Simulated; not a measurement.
# Bi2Zr2S2, r2SCAN: a self-consistent calculation at fixed positions

Program: an electronic-structure code (development build), plane waves with its own PAW datasets. The cell is a known structure type with other elements put in, at an estimated volume. It was generated, and needn't be a real material.

## Input

Lengths are in Å, energies in eV and positions fractional. Keys for the starting density, mixing and convergence are left out.

```yaml
crystal:
  lattice:
    - [3.931789, 0.0, 0.0]
    - [0.0, 3.931789, 0.0]
    - [0.0, 0.0, 8.713106]
  atoms:
    - { symbol: Bi, position: [0.0, 0.0, 0.0] }
    - { symbol: Bi, position: [0.5, 0.5, 0.0] }
    - { symbol: Zr, position: [0.0, 0.5, 0.277] }
    - { symbol: Zr, position: [0.5, 0.0, 0.723] }
    - { symbol: S, position: [0.0, 0.5, 0.622] }
    - { symbol: S, position: [0.5, 0.0, 0.378] }
kpoints:
  mp_grid: { grid: [5, 5, 2], shift: [0.5, 0.5, 0.5] }
magnetization:
  spin_polarized: false
scf:
  occupations: { method: fermi_dirac }
  lower_state_search: "off"
hamiltonian:
  pseudopotentials: { kind: paw }
  xc: r2scan
basis:
  ecutwfc: 500
```

## Result

- Free energy: -35026.4485 eV per cell, -5837.7414 eV per atom (its zero depends on the PAW datasets)
- Energy extrapolated to zero smearing: -35026.3656 eV per cell
- Valence electrons: 66
- k-points at the start of the run: 6
- Spin: not polarised

Electrons near each atom are the smooth valence density's integral over a sphere (radii in Å: Bi 1.40, Zr 1.40, S 1.32). The spheres may overlap, only waves up to 11 Å⁻¹ are summed, and the values aren't ionic charges.

| Atom | Electrons |
|---|---|
| Bi 1 | 13.29 |
| Bi 2 | 13.29 |
| Zr 3 | 9.79 |
| Zr 4 | 9.79 |
| S 5 | 5.28 |
| S 6 | 5.28 |

Long-wave Fourier components of the smooth valence density, as its integral over the cell times exp(-iG·r), in electrons:

| h k l | d, Å | Re | Im |
|---|---|---|---|
| 0 0 1 | 8.713 | 15.9 | 0.00 |
| 0 0 2 | 4.357 | 6.41 | 0.00 |
| 0 1 1 | 3.584 | 0.00 | 9.08 |
| 0 1 -1 | 3.584 | 0.00 | -9.08 |
| 1 0 1 | 3.584 | 0.00 | -9.08 |
| 1 0 -1 | 3.584 | 0.00 | 9.08 |
| 0 1 2 | 2.919 | 0.00 | 1.44 |
| 0 1 -2 | 2.919 | 0.00 | -1.44 |
| 1 0 2 | 2.919 | 0.00 | -1.44 |
| 1 0 -2 | 2.919 | 0.00 | 1.44 |
| 0 0 3 | 2.904 | 23.8 | 0.00 |
| 1 1 0 | 2.780 | -0.62 | 0.00 |
| 1 -1 0 | 2.780 | -0.62 | 0.00 |
| 1 1 1 | 2.649 | 18.3 | 0.00 |

This state isn't known to be the ground state.
